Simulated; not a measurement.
# Sr2ScTaO6, PBE: a self-consistent calculation at fixed positions

Program: an electronic-structure code (development build), plane waves with its own PAW datasets. The cell is a known structure type with other elements put in, then strained and with its atoms displaced. It was generated, and needn't be a real material.

## Input

Lengths are in Å, energies in eV and positions fractional. Keys for the starting density, mixing and convergence are left out.

```yaml
crystal:
  lattice:
    - [-3.043637, 2.826794, 4.068676]
    - [2.985089, -2.841833, 4.047338]
    - [3.068789, 2.866987, -4.079287]
  atoms:
    - { symbol: Sr, position: [0.256065, 0.753597, 0.506361] }
    - { symbol: Sr, position: [0.742949, 0.243735, 0.494817] }
    - { symbol: Sc, position: [0.000657, 0.999092, 0.996032] }
    - { symbol: Ta, position: [0.500711, 0.492406, 0.994285] }
    - { symbol: O, position: [0.251506, 0.292152, 0.042847] }
    - { symbol: O, position: [0.744443, 0.709677, 0.964758] }
    - { symbol: O, position: [0.198742, 0.23209, 0.502889] }
    - { symbol: O, position: [0.259871, 0.779622, 0.973526] }
    - { symbol: O, position: [0.804159, 0.776689, 0.499594] }
    - { symbol: O, position: [0.729465, 0.238559, 0.033652] }
kpoints:
  mp_grid: { grid: [4, 4, 4], shift: [0.5, 0.5, 0.0] }
magnetization:
  spin_polarized: false
scf:
  occupations: { method: fermi_dirac }
  lower_state_search: "off"
hamiltonian:
  pseudopotentials: { kind: paw }
  xc: pbe
basis:
  ecutwfc: 420
```

## Result

- Free energy: -22577.2667 eV per cell, -2257.7267 eV per atom (its zero depends on the PAW datasets)
- Energy extrapolated to zero smearing: -22577.2667 eV per cell
- Valence electrons: 80
- k-points at the start of the run: 32
- Spin: not polarised

Electrons near each atom are the smooth valence density's integral over a sphere (radii in Å: Sr 1.40, Sc 1.40, Ta 1.40, O 0.95). The spheres may overlap, only waves up to 11 Å⁻¹ are summed, and the values aren't ionic charges.

| Atom | Electrons |
|---|---|
| Sr 1 | 8.00 |
| Sr 2 | 8.00 |
| Sc 3 | 10.17 |
| Ta 4 | 11.44 |
| O 5 | 5.72 |
| O 6 | 5.72 |
| O 7 | 5.68 |
| O 8 | 5.68 |
| O 9 | 5.68 |
| O 10 | 5.70 |

Long-wave Fourier components of the smooth valence density, as its integral over the cell times exp(-iG·r), in electrons:

| h k l | d, Å | Re | Im |
|---|---|---|---|
| 1 0 -1 | 4.881 | -5.32 | 0.00 |
| 0 1 0 | 4.824 | -0.38 | -0.47 |
| 0 1 -1 | 4.669 | 0.81 | -0.34 |
| 1 0 0 | 4.653 | 0.83 | -0.09 |
| 0 0 1 | 4.165 | 13.9 | 0.15 |
| 1 -1 0 | 4.130 | 13.9 | -1.05 |
| 1 1 -1 | 4.058 | 12.2 | -0.94 |
| 1 -1 -1 | 3.027 | 12.2 | -1.75 |
| 1 1 -2 | 2.923 | 12.1 | -0.47 |
| 2 0 -1 | 2.903 | 11.2 | -1.67 |
| 1 1 0 | 2.890 | 13.3 | 0.40 |
| 0 2 -1 | 2.886 | 13.0 | 0.70 |
| 1 -1 1 | 2.847 | 12.3 | -0.82 |
| 1 0 -2 | 2.556 | 3.25 | 0.09 |

This state isn't known to be the ground state.
